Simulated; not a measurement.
# Ru4Sb4, PBE: a self-consistent calculation at fixed positions

Program: an electronic-structure code (development build), plane waves with its own PAW datasets. The cell matches entry 9009912 of the Crystallography Open Database, at 0.977 times its volume per atom.

## Input

Lengths are in Å, energies in eV and positions fractional. Keys for the starting density, mixing and convergence are left out.

```yaml
crystal:
  lattice:
    - [5.915361, 0.0, 0.0]
    - [0.0, 3.674077, 0.0]
    - [0.0, 0.0, 6.529543]
  atoms:
    - { symbol: Ru, position: [0.0053, 0.25, 0.2037] }
    - { symbol: Ru, position: [0.4947, 0.75, 0.7037] }
    - { symbol: Ru, position: [0.5053, 0.25, 0.2963] }
    - { symbol: Ru, position: [0.9947, 0.75, 0.7963] }
    - { symbol: Sb, position: [0.1992, 0.25, 0.5808] }
    - { symbol: Sb, position: [0.3008, 0.75, 0.0808] }
    - { symbol: Sb, position: [0.6992, 0.25, 0.9192] }
    - { symbol: Sb, position: [0.8008, 0.75, 0.4192] }
kpoints:
  mp_grid: { grid: [3, 5, 3], shift: [0.0, 0.5, 0.0] }
magnetization:
  spin_polarized: false
scf:
  occupations: { method: fermi_dirac }
  lower_state_search: "off"
hamiltonian:
  pseudopotentials: { kind: paw }
  xc: pbe
basis:
  ecutwfc: 420
```

## Result

- Free energy: -49453.3291 eV per cell, -6181.6661 eV per atom (its zero depends on the PAW datasets)
- Energy extrapolated to zero smearing: -49453.2349 eV per cell
- Valence electrons: 124
- k-points at the start of the run: 12
- Spin: not polarised

Electrons near each atom are the smooth valence density's integral over a sphere (radii in Å: Ru 1.40, Sb 1.40). The spheres may overlap, only waves up to 11 Å⁻¹ are summed, and the values aren't ionic charges.

| Atom | Electrons |
|---|---|
| Ru 1 | 15.39 |
| Ru 2 | 15.39 |
| Ru 3 | 15.39 |
| Ru 4 | 15.39 |
| Sb 5 | 13.43 |
| Sb 6 | 13.43 |
| Sb 7 | 13.43 |
| Sb 8 | 13.43 |

Long-wave Fourier components of the smooth valence density, as its integral over the cell times exp(-iG·r), in electrons:

| h k l | d, Å | Re | Im |
|---|---|---|---|
| 1 0 1 | 4.384 | 1.90 | 0.00 |
| 1 0 -1 | 4.384 | 1.90 | 0.00 |
| 0 0 2 | 3.265 | -15.0 | 0.00 |
| 0 1 1 | 3.202 | -21.2 | 0.00 |
| 0 1 -1 | 3.202 | 21.2 | 0.00 |
| 2 0 0 | 2.958 | 10.2 | 0.00 |
| 1 0 2 | 2.858 | -28.0 | 0.00 |
| 1 0 -2 | 2.858 | 28.0 | 0.00 |
| 1 1 1 | 2.816 | 27.5 | 0.00 |
| 1 1 -1 | 2.816 | 27.5 | 0.00 |
| 1 -1 1 | 2.816 | -27.5 | 0.00 |
| 1 -1 -1 | 2.816 | -27.5 | 0.00 |
| 2 0 1 | 2.694 | 7.17 | 0.00 |
| 2 0 -1 | 2.694 | -7.17 | 0.00 |

This state isn't known to be the ground state.
